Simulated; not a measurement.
# C2PNH6, CAM-B3LYP: a self-consistent calculation at fixed positions

Program: an electronic-structure code (development build), plane waves with its own PAW datasets. The system is an isolated atom, molecule or cluster in a periodic box.

## Input

Lengths are in Å, energies in eV and positions fractional. Keys for the starting density, mixing and convergence are left out.

```yaml
crystal:
  lattice:
    - [10.887399, 0.0, 0.0]
    - [0.0, 13.871672, 0.0]
    - [0.0, 0.0, 12.443027]
  atoms:
    - { symbol: C, position: [0.493807691, 0.550167817, 0.42227248] }
    - { symbol: P, position: [0.429478498, 0.433534302, 0.481790924] }
    - { symbol: "N", position: [0.539909569, 0.608172988, 0.511544] }
    - { symbol: C, position: [0.481548205, 0.393893707, 0.594440135] }
    - { symbol: H, position: [0.420413664, 0.5855209, 0.381303273] }
    - { symbol: H, position: [0.56338415, 0.529318407, 0.367853543] }
    - { symbol: H, position: [0.46847018, 0.633865924, 0.546290087] }
    - { symbol: H, position: [0.579586336, 0.670031726, 0.476203764] }
    - { symbol: H, position: [0.442222673, 0.329968274, 0.625393283] }
    - { symbol: H, position: [0.551182786, 0.430988072, 0.632146457] }
kpoints:
  mp_grid: { grid: [1, 1, 1], shift: [0, 0, 0] }
magnetization:
  spin_polarized: false
scf:
  occupations: { method: fermi_dirac }
hamiltonian:
  pseudopotentials: { kind: paw }
  xc: cam_b3lyp
basis:
  ecutwfc: 420
```

## Result

- Free energy: -1743.0882 eV per cell, -174.3088 eV per atom (its zero depends on the PAW datasets)
- Valence electrons: 24
- k-points at the start of the run: 1
- Spin: not polarised

Electrons near each atom are the smooth valence density's integral over a sphere (radii in Å: C 1.06, P 1.39, N 1.02, H 0.66). The spheres may overlap, only waves up to 11 Å⁻¹ are summed, and the values aren't ionic charges.

| Atom | Electrons |
|---|---|
| C 1 | 4.64 |
| P 2 | 5.18 |
| N 3 | 5.50 |
| C 4 | 4.49 |
| H 5 | 0.92 |
| H 6 | 0.92 |
| H 7 | 1.09 |
| H 8 | 0.91 |
| H 9 | 0.90 |
| H 10 | 0.94 |

Long-wave Fourier components of the smooth valence density, as its integral over the cell times exp(-iG·r), in electrons:

| h k l | d, Å | Re | Im |
|---|---|---|---|
| 0 1 0 | 13.872 | -19.3 | 0.80 |
| 0 0 1 | 12.443 | -20.8 | 0.37 |
| 1 0 0 | 10.887 | -21.8 | -1.23 |
| 0 1 1 | 9.263 | 19.3 | -0.95 |
| 0 1 -1 | 9.263 | 14.1 | -1.59 |
| 1 1 0 | 8.565 | 15.4 | 0.22 |
| 1 -1 0 | 8.565 | 19.6 | 2.02 |
| 1 0 1 | 8.194 | 18.7 | 0.53 |
| 1 0 -1 | 8.194 | 19.0 | 1.47 |
| 1 1 1 | 7.055 | -15.4 | -0.09 |
| 1 1 -1 | 7.055 | -11.0 | 0.81 |
| 1 -1 1 | 7.055 | -14.4 | -2.25 |
| 1 -1 -1 | 7.055 | -19.7 | -2.36 |
| 0 2 0 | 6.936 | 8.40 | -1.31 |

This state isn't known to be the ground state.
